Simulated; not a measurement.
# Ho4Bi2, r2SCAN: a self-consistent calculation at fixed positions

Program: an electronic-structure code (development build), plane waves with its own PAW datasets. The cell is a known structure type with other elements put in, at an estimated volume. It was generated, and needn't be a real material.

## Input

Lengths are in Å, energies in eV and positions fractional. Keys for the starting density, mixing and convergence are left out.

```yaml
crystal:
  lattice:
    - [4.523578, 0.0, 0.0]
    - [0.0, 4.523578, 0.0]
    - [0.0, 0.0, 8.394024]
  atoms:
    - { symbol: Ho, position: [0.75, 0.25, 0.0] }
    - { symbol: Ho, position: [0.25, 0.75, 0.0] }
    - { symbol: Ho, position: [0.25, 0.25, 0.3452] }
    - { symbol: Ho, position: [0.75, 0.75, 0.6548] }
    - { symbol: Bi, position: [0.25, 0.25, 0.71946] }
    - { symbol: Bi, position: [0.75, 0.75, 0.28054] }
kpoints:
  mp_grid: { grid: [4, 4, 2], shift: [0.0, 0.0, 0.0] }
magnetization:
  spin_polarized: false
scf:
  occupations: { method: fermi_dirac, width: 0.0378 }
hamiltonian:
  pseudopotentials: { kind: paw }
  xc: r2scan
basis:
  ecutwfc: 500
```

## Result

- Free energy: -70137.7454 eV per cell, -11689.6242 eV per atom (its zero depends on the PAW datasets)
- Energy extrapolated to zero smearing: -70137.5353 eV per cell
- Valence electrons: 114
- k-points at the start of the run: 20 (the crystal's symmetry wasn't imposed)
- Spin: not polarised

Electrons near each atom are the smooth valence density's integral over a sphere (radii in Å: Ho 1.40, Bi 1.40). The spheres may overlap, only waves up to 11 Å⁻¹ are summed, and the values aren't ionic charges.

| Atom | Electrons |
|---|---|
| Ho 1 | 19.01 |
| Ho 2 | 19.01 |
| Ho 3 | 18.88 |
| Ho 4 | 18.88 |
| Bi 5 | 13.13 |
| Bi 6 | 13.13 |

Long-wave Fourier components of the smooth valence density, as its integral over the cell times exp(-iG·r), in electrons:

| h k l | d, Å | Re | Im |
|---|---|---|---|
| 0 0 1 | 8.394 | 12.0 | 0.00 |
| 0 0 2 | 4.197 | 0.98 | 0.00 |
| 0 1 1 | 3.982 | -6.22 | 0.00 |
| 0 1 -1 | 3.982 | 6.22 | 0.00 |
| 1 0 1 | 3.982 | -6.22 | 0.00 |
| 1 0 -1 | 3.982 | 6.22 | 0.00 |
| 1 1 0 | 3.199 | -17.2 | 0.00 |
| 1 -1 0 | 3.199 | 17.2 | -0.03 |
| 0 1 2 | 3.077 | 19.3 | -0.01 |
| 0 1 -2 | 3.077 | -19.3 | 0.01 |
| 1 0 2 | 3.077 | 19.3 | 0.01 |
| 1 0 -2 | 3.077 | -19.3 | -0.01 |
| 1 1 1 | 2.989 | 45.1 | 0.00 |
| 1 1 -1 | 2.989 | 45.1 | 0.00 |

This state isn't known to be the ground state.
